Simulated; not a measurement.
# KAgN3O6, r2SCAN: a self-consistent calculation at fixed positions

Program: an electronic-structure code (development build), plane waves with its own PAW datasets. The cell is a known structure type with other elements put in, then strained and with its atoms displaced. It was generated, and needn't be a real material.

## Input

Lengths are in Å, energies in eV and positions fractional. Keys for the starting density, mixing and convergence are left out.

```yaml
crystal:
  lattice:
    - [5.002117, -0.015161, -0.007294]
    - [-0.015161, 5.047388, 0.012618]
    - [-0.007294, 0.012618, 5.016195]
  atoms:
    - { symbol: K, position: [0.989429, 0.035914, 0.985675] }
    - { symbol: Ag, position: [0.506689, 0.51721, 0.489161] }
    - { symbol: "N", position: [0.001797, 0.509491, 0.533272] }
    - { symbol: "N", position: [0.484554, 0.996095, 0.472596] }
    - { symbol: "N", position: [0.491084, 0.506317, 0.010543] }
    - { symbol: O, position: [0.989201, 0.246647, 0.520258] }
    - { symbol: O, position: [0.973877, 0.74597, 0.516387] }
    - { symbol: O, position: [0.508149, 0.974259, 0.244045] }
    - { symbol: O, position: [0.517165, 0.00344, 0.762308] }
    - { symbol: O, position: [0.24088, 0.48476, 0.999278] }
    - { symbol: O, position: [0.782456, 0.513018, 0.026485] }
kpoints:
  mp_grid: { grid: [4, 4, 4], shift: [0.5, 0.5, 0.0] }
magnetization:
  spin_polarized: false
scf:
  occupations: { method: fermi_dirac, width: 0.0831 }
  lower_state_search: "off"
hamiltonian:
  pseudopotentials: { kind: paw }
  xc: r2scan
basis:
  ecutwfc: 500
```

## Result

- Free energy: -13688.6694 eV per cell, -1244.4245 eV per atom (its zero depends on the PAW datasets)
- Energy extrapolated to zero smearing: -13688.5437 eV per cell
- Valence electrons: 79
- k-points at the start of the run: 32
- Spin: not polarised

Electrons near each atom are the smooth valence density's integral over a sphere (radii in Å: K 1.40, Ag 1.40, N 1.02, O 0.95). The spheres may overlap, only waves up to 11 Å⁻¹ are summed, and the values aren't ionic charges.

| Atom | Electrons |
|---|---|
| K 1 | 7.90 |
| Ag 2 | 17.93 |
| N 3 | 5.89 |
| N 4 | 5.83 |
| N 5 | 5.45 |
| O 6 | 5.74 |
| O 7 | 5.99 |
| O 8 | 6.10 |
| O 9 | 5.55 |
| O 10 | 5.87 |
| O 11 | 5.55 |

Long-wave Fourier components of the smooth valence density, as its integral over the cell times exp(-iG·r), in electrons:

| h k l | d, Å | Re | Im |
|---|---|---|---|
| 0 1 0 | 5.047 | -13.4 | 1.29 |
| 0 0 1 | 5.016 | -12.4 | -0.08 |
| 1 0 0 | 5.002 | -11.9 | 2.42 |
| 0 1 1 | 3.567 | 8.39 | -1.65 |
| 1 -1 0 | 3.564 | 6.81 | 4.05 |
| 0 1 -1 | 3.549 | 5.86 | -4.18 |
| 1 0 -1 | 3.547 | 7.19 | -4.91 |
| 1 1 0 | 3.542 | 4.16 | -3.06 |
| 1 0 1 | 3.537 | 7.99 | 2.92 |
| 1 -1 -1 | 2.913 | 0.36 | 2.21 |
| 1 -1 1 | 2.897 | -0.43 | 0.62 |
| 1 1 1 | 2.896 | -2.28 | 0.84 |
| 1 1 -1 | 2.892 | 1.31 | 2.08 |
| 0 2 0 | 2.524 | 29.5 | -3.85 |

This state isn't known to be the ground state.
